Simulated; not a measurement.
# Tl2Se4Al2, a composed functional: a self-consistent calculation at fixed positions

Program: an electronic-structure code (development build), plane waves with its own PAW datasets. The cell is a known structure type with other elements put in, at an estimated volume, with no exact symmetry. It was generated, and needn't be a real material.

## Input

Lengths are in Å, energies in eV and positions fractional. Keys for the starting density, mixing and convergence are left out.

```yaml
crystal:
  lattice:
    - [-0.1188468, 0.07322978, 6.32625188]
    - [3.79815203, -4.05154178, 3.03966539]
    - [3.91504137, 4.04958431, -3.19244705]
  atoms:
    - { symbol: Tl, position: [0.239288, 0.00612, 0.987336] }
    - { symbol: Tl, position: [0.753705, 0.995003, 0.990018] }
    - { symbol: Se, position: [0.668147, 0.492743, 0.837821] }
    - { symbol: Se, position: [0.164581, 0.164723, 0.509481] }
    - { symbol: Se, position: [0.335721, 0.496873, 0.150722] }
    - { symbol: Se, position: [0.832717, 0.840294, 0.501644] }
    - { symbol: Al, position: [0.747791, 0.497372, 0.500527] }
    - { symbol: Al, position: [0.260181, 0.497854, 0.515434] }
kpoints:
  mp_grid: { grid: [4, 3, 3], shift: [0.0, 0.0, 0.0] }
magnetization:
  spin_polarized: false
scf:
  occupations: { method: tetrahedron }
  lower_state_search: "off"
hamiltonian:
  pseudopotentials: { kind: paw }
  xc: { exchange: r2scan, correlation: pbe }
basis:
  ecutwfc: 500
```

## Result

- Free energy: -45911.8398 eV per cell, -5738.9800 eV per atom (its zero depends on the PAW datasets)
- Valence electrons: 96
- k-points at the start of the run: 19
- Spin: not polarised

Electrons near each atom are the smooth valence density's integral over a sphere (radii in Å: Tl 1.40, Se 1.40, Al 1.40). The spheres may overlap, only waves up to 11 Å⁻¹ are summed, and the values aren't ionic charges.

| Atom | Electrons |
|---|---|
| Tl 1 | 11.19 |
| Tl 2 | 11.18 |
| Se 3 | 15.15 |
| Se 4 | 15.13 |
| Se 5 | 15.08 |
| Se 6 | 15.10 |
| Al 7 | 2.07 |
| Al 8 | 2.05 |

Long-wave Fourier components of the smooth valence density, as its integral over the cell times exp(-iG·r), in electrons:

| h k l | d, Å | Re | Im |
|---|---|---|---|
| 0 0 1 | 5.608 | 4.89 | 3.19 |
| 0 1 0 | 5.607 | 4.06 | -1.28 |
| 1 0 0 | 5.057 | 0.82 | 0.30 |
| 1 0 -1 | 4.983 | -1.61 | -1.28 |
| 1 1 -1 | 4.945 | 0.64 | 0.54 |
| 1 1 0 | 4.798 | 1.46 | 0.40 |
| 0 1 -1 | 4.086 | -8.43 | -1.40 |
| 0 1 1 | 3.854 | -6.96 | 0.81 |
| 1 -1 0 | 3.188 | 35.2 | 0.05 |
| 2 1 -1 | 3.161 | 29.6 | 0.62 |
| 1 0 1 | 3.139 | -32.5 | -0.19 |
| 1 1 -2 | 3.132 | -32.0 | 0.54 |
| 1 -1 -1 | 3.112 | -31.4 | -0.57 |
| 1 0 -2 | 3.086 | 34.6 | -0.96 |

This state isn't known to be the ground state.
